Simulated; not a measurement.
# Sr2Ti4O8, PBE: a self-consistent calculation at fixed positions

Program: an electronic-structure code (development build), plane waves with its own PAW datasets. The cell is a known structure type with other elements put in, at an estimated volume. It was generated, and needn't be a real material.

## Input

Lengths are in Å, energies in eV and positions fractional. Keys for the starting density, mixing and convergence are left out.

```yaml
crystal:
  lattice:
    - [0.0, 4.617053, 4.617053]
    - [4.617053, 0.0, 4.617053]
    - [4.617053, 4.617053, 0.0]
  atoms:
    - { symbol: Sr, position: [0.0, 0.0, 0.0] }
    - { symbol: Sr, position: [0.25, 0.25, 0.25] }
    - { symbol: Ti, position: [0.625, 0.625, 0.625] }
    - { symbol: Ti, position: [0.125, 0.625, 0.625] }
    - { symbol: Ti, position: [0.625, 0.625, 0.125] }
    - { symbol: Ti, position: [0.625, 0.125, 0.625] }
    - { symbol: O, position: [0.39, 0.39, 0.39] }
    - { symbol: O, position: [0.42, 0.86, 0.86] }
    - { symbol: O, position: [0.39, 0.39, 0.83] }
    - { symbol: O, position: [0.86, 0.42, 0.86] }
    - { symbol: O, position: [0.83, 0.39, 0.39] }
    - { symbol: O, position: [0.86, 0.86, 0.86] }
    - { symbol: O, position: [0.39, 0.83, 0.39] }
    - { symbol: O, position: [0.86, 0.86, 0.42] }
kpoints:
  mp_grid: { grid: [4, 4, 4], shift: [0.0, 0.0, 0.0] }
magnetization:
  spin_polarized: false
scf:
  occupations: { method: cold, width: 0.0457 }
  lower_state_search: "off"
hamiltonian:
  pseudopotentials: { kind: paw }
  xc: pbe
basis:
  ecutwfc: 420
```

## Result

- Free energy: -21644.1421 eV per cell, -1546.0101 eV per atom (its zero depends on the PAW datasets)
- Energy extrapolated to zero smearing: -21644.1411 eV per cell
- Valence electrons: 116
- k-points at the start of the run: 8
- Spin: not polarised

Electrons near each atom are the smooth valence density's integral over a sphere (radii in Å: Sr 1.40, Ti 1.40, O 0.95). The spheres may overlap, only waves up to 11 Å⁻¹ are summed, and the values aren't ionic charges.

| Atom | Electrons |
|---|---|
| Sr 1 | 8.39 |
| Sr 2 | 8.39 |
| Ti 3 | 10.90 |
| Ti 4 | 10.90 |
| Ti 5 | 10.90 |
| Ti 6 | 10.90 |
| O 7 | 5.67 |
| O 8 | 5.67 |
| O 9 | 5.67 |
| O 10 | 5.67 |
| O 11 | 5.67 |
| O 12 | 5.67 |
| O 13 | 5.67 |
| O 14 | 5.67 |

Long-wave Fourier components of the smooth valence density, as its integral over the cell times exp(-iG·r), in electrons:

| h k l | d, Å | Re | Im |
|---|---|---|---|
| 0 0 1 | 5.331 | -10.9 | 10.9 |
| 0 1 0 | 5.331 | -10.9 | 10.9 |
| 1 0 0 | 5.331 | -10.9 | 10.9 |
| 1 1 1 | 5.331 | -10.9 | -10.9 |
| 0 1 -1 | 3.265 | 11.6 | 0.00 |
| 1 0 -1 | 3.265 | 11.6 | 0.00 |
| 1 1 2 | 3.265 | 11.6 | 0.00 |
| 1 2 1 | 3.265 | 11.6 | 0.00 |
| 1 -1 0 | 3.265 | 11.6 | 0.00 |
| 2 1 1 | 3.265 | 11.6 | 0.00 |
| 0 1 2 | 2.784 | 12.8 | 12.8 |
| 0 2 1 | 2.784 | 12.8 | 12.8 |
| 1 0 2 | 2.784 | 12.8 | 12.8 |
| 1 1 -1 | 2.784 | 12.8 | -12.8 |

This state isn't known to be the ground state.
